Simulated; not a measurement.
# Cr4Si2O8, PBE +U: a self-consistent calculation at fixed positions

Program: an electronic-structure code (development build), plane waves with its own PAW datasets. The cell is a known structure type with other elements put in, at an estimated volume. It was generated, and needn't be a real material.

## Input

Lengths are in Å, energies in eV and positions fractional. Keys for the starting density, mixing and convergence are left out.

```yaml
crystal:
  lattice:
    - [0.0, 4.06389902, 4.06389902]
    - [4.06389902, 0.0, 4.06389902]
    - [4.06389902, 4.06389902, 0.0]
  atoms:
    - { symbol: Cr, position: [0.625, 0.625, 0.625] }
    - { symbol: Cr, position: [0.125, 0.625, 0.625] }
    - { symbol: Cr, position: [0.625, 0.625, 0.125] }
    - { symbol: Cr, position: [0.625, 0.125, 0.625] }
    - { symbol: Si, position: [0.0, 0.0, 0.0] }
    - { symbol: Si, position: [0.25, 0.25, 0.25] }
    - { symbol: O, position: [0.3686, 0.3686, 0.3686] }
    - { symbol: O, position: [0.3558, 0.8814, 0.8814] }
    - { symbol: O, position: [0.3686, 0.3686, 0.8942] }
    - { symbol: O, position: [0.8814, 0.3558, 0.8814] }
    - { symbol: O, position: [0.8942, 0.3686, 0.3686] }
    - { symbol: O, position: [0.8814, 0.8814, 0.8814] }
    - { symbol: O, position: [0.3686, 0.8942, 0.3686] }
    - { symbol: O, position: [0.8814, 0.8814, 0.3558] }
kpoints:
  mp_grid: { grid: [4, 4, 4], shift: [0.0, 0.0, 0.0] }
magnetization:
  spin_polarized: true
scf:
  occupations: { method: fermi_dirac }
hamiltonian:
  pseudopotentials: { kind: paw }
  xc: pbe
  hubbard: { projectors: atomic, sites: [{ species: Cr, l: d, u_eff: 2.95 }] }
basis:
  ecutwfc: 420
```

## Result

- Free energy: -19319.5315 eV per cell, -1379.9665 eV per atom (its zero depends on the PAW datasets)
- Energy extrapolated to zero smearing: -19319.4531 eV per cell
- Valence electrons: 112
- k-points at the start of the run: 36 (the crystal's symmetry wasn't imposed)
- Spin: collinear
- Total spin moment of the cell: about 0.0 μB

Electrons near each atom are the smooth valence density's integral over a sphere (radii in Å: Cr 1.40, Si 1.40, O 0.95). The spheres may overlap, only waves up to 11 Å⁻¹ are summed, and the values aren't ionic charges. The spin moments are the program's own, from other spheres that don't overlap.

| Atom | Electrons | Spin moment, μB |
|---|---|---|
| Cr 1 | 13.70 | -3.10 |
| Cr 2 | 13.70 | -3.10 |
| Cr 3 | 13.70 | 3.10 |
| Cr 4 | 13.70 | 3.10 |
| Si 5 | 6.56 | 0.00 |
| Si 6 | 6.56 | 0.00 |
| O 7 | 5.88 | -0.02 |
| O 8 | 5.88 | -0.02 |
| O 9 | 5.88 | 0.02 |
| O 10 | 5.88 | 0.02 |
| O 11 | 5.88 | -0.02 |
| O 12 | 5.88 | -0.02 |
| O 13 | 5.88 | 0.02 |
| O 14 | 5.88 | 0.02 |

Long-wave Fourier components of the smooth valence density, as its integral over the cell times exp(-iG·r), in electrons:

| h k l | d, Å | Re | Im |
|---|---|---|---|
| 0 0 1 | 4.693 | -12.3 | 12.3 |
| 0 1 0 | 4.693 | -12.3 | 12.3 |
| 1 0 0 | 4.693 | -12.3 | 12.3 |
| 1 1 1 | 4.693 | -12.3 | -12.3 |
| 0 1 -1 | 2.874 | 1.75 | 0.00 |
| 1 0 -1 | 2.874 | 1.79 | 0.00 |
| 1 1 2 | 2.874 | 1.79 | 0.00 |
| 1 2 1 | 2.874 | 1.79 | 0.00 |
| 1 -1 0 | 2.874 | 1.79 | 0.00 |
| 2 1 1 | 2.874 | 1.75 | 0.00 |
| 0 1 2 | 2.451 | 12.4 | 12.4 |
| 0 2 1 | 2.451 | 12.4 | 12.4 |
| 1 0 2 | 2.451 | 12.5 | 12.5 |
| 1 2 2 | 2.451 | 12.4 | -12.4 |

This state isn't known to be the ground state.
